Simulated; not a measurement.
# NiS, r2SCAN0: a self-consistent calculation at fixed positions

Program: an electronic-structure code (development build), plane waves with its own PAW datasets. The cell is a known structure type with other elements put in, at an estimated volume. It was generated, and needn't be a real material.

## Input

Lengths are in Å, energies in eV and positions fractional. Keys for the starting density, mixing and convergence are left out.

```yaml
crystal:
  lattice:
    - [0.0, 2.495253, 2.495253]
    - [2.495253, 0.0, 2.495253]
    - [2.495253, 2.495253, 0.0]
  atoms:
    - { symbol: Ni, position: [0.0, 0.0, 0.0], spin: 2.0 }
    - { symbol: S, position: [0.5, 0.5, 0.5] }
kpoints:
  mp_grid: { grid: [6, 6, 6], shift: [0, 0, 0] }
magnetization:
  spin_polarized: true
scf:
  occupations: { method: fermi_dirac, width: 0.0123 }
hamiltonian:
  pseudopotentials: { kind: paw }
  xc: r2scan0
basis:
  ecutwfc: 500
```

## Result

- Free energy: -6749.7210 eV per cell, -3374.8605 eV per atom (its zero depends on the PAW datasets)
- Energy extrapolated to zero smearing: -6749.7210 eV per cell
- Valence electrons: 24
- k-points at the start of the run: 16
- Spin: collinear
- Total spin moment of the cell: about 2.0 μB

Electrons near each atom are the smooth valence density's integral over a sphere (radii in Å: Ni 1.38, S 1.32). The spheres may overlap, only waves up to 11 Å⁻¹ are summed, and the values aren't ionic charges. The spin moments are the program's own, from other spheres that don't overlap.

| Atom | Electrons | Spin moment, μB |
|---|---|---|
| Ni 1 | 17.17 | 1.73 |
| S 2 | 5.52 | 0.21 |

Long-wave Fourier components of the smooth valence density, as the integral over the cell of the density times exp(-iG·r), in electrons:

| h k l | d, Å | Re | Im |
|---|---|---|---|
| 0 0 1 | 2.881 | 10.7 | 0.00 |
| 0 1 0 | 2.881 | 10.7 | 0.00 |
| 1 0 0 | 2.881 | 10.7 | 0.00 |
| 1 1 1 | 2.881 | 10.7 | 0.00 |
| 0 1 1 | 2.495 | 14.0 | 0.00 |
| 1 0 1 | 2.495 | 14.0 | 0.00 |
| 1 1 0 | 2.495 | 14.0 | 0.00 |
| 0 1 -1 | 1.764 | 9.75 | 0.00 |
| 1 0 -1 | 1.764 | 9.75 | 0.00 |
| 1 1 2 | 1.764 | 9.75 | 0.00 |
| 1 2 1 | 1.764 | 9.75 | 0.00 |
| 1 -1 0 | 1.764 | 9.75 | 0.00 |
| 2 1 1 | 1.764 | 9.75 | 0.00 |
| 0 1 2 | 1.505 | 7.98 | 0.00 |

This state isn't known to be the ground state.
